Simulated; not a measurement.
# Lu2, ωPBEh: a self-consistent calculation at fixed positions

Program: an electronic-structure code (development build), plane waves with its own PAW datasets. The cell is a known structure type with other elements put in, at an estimated volume. It was generated, and needn't be a real material.

## Input

Lengths are in Å, energies in eV and positions fractional. Keys for the starting density, mixing and convergence are left out.

```yaml
crystal:
  lattice:
    - [3.408137, 0.0, 0.0]
    - [-1.704069, 2.951535, 0.0]
    - [0.0, 0.0, 5.420213]
  atoms:
    - { symbol: Lu, position: [0.33333, 0.66667, 0.25] }
    - { symbol: Lu, position: [0.66666, 0.33333, 0.75] }
kpoints:
  mp_grid: { grid: [4, 4, 2], shift: [0, 0, 0] }
magnetization:
  spin_polarized: false
scf:
  occupations: { method: methfessel_paxton, width: 0.0327 }
hamiltonian:
  pseudopotentials: { kind: paw }
  xc: wpbeh
basis:
  ecutwfc: 420
```

## Result

The hybrid ran on the mesh above. Its free energy and density were then corrected to a 6×6×4 mesh, by adding the change that a PBE run showed between the two meshes.

- Free energy: -29446.0855 eV per cell, -14723.0427 eV per atom (its zero depends on the PAW datasets)
- Valence electrons: 50
- k-points at the start of the run: 8
- Spin: not polarised

Electrons near each atom are the smooth valence density's integral over a sphere (radii in Å: Lu 1.40). The spheres may overlap, only waves up to 11 Å⁻¹ are summed, and the values aren't ionic charges.

| Atom | Electrons |
|---|---|
| Lu 1 | 22.89 |
| Lu 2 | 22.89 |

Long-wave Fourier components of the smooth valence density, as its integral over the cell times exp(-iG·r), in electrons:

| h k l | d, Å | Re | Im |
|---|---|---|---|
| 0 1 0 | 2.951 | -17.0 | 0.00 |
| 1 0 0 | 2.951 | -17.0 | 0.00 |
| 1 -1 0 | 2.951 | -17.0 | 0.00 |
| 0 0 2 | 2.710 | -32.1 | 0.00 |
| 1 0 1 | 2.592 | -27.0 | 0.00 |
| 1 0 -1 | 2.592 | 27.0 | 0.00 |
| 1 -1 1 | 2.592 | 27.0 | 0.00 |
| 1 -1 -1 | 2.592 | -27.0 | 0.00 |
| 0 1 1 | 2.592 | 27.0 | 0.00 |
| 0 1 -1 | 2.592 | -27.0 | 0.00 |
| 1 0 2 | 1.996 | 12.7 | 0.00 |
| 1 0 -2 | 1.996 | 12.7 | 0.00 |
| 1 -1 2 | 1.996 | 12.7 | 0.00 |
| 1 -1 -2 | 1.996 | 12.7 | 0.00 |

This state isn't known to be the ground state.
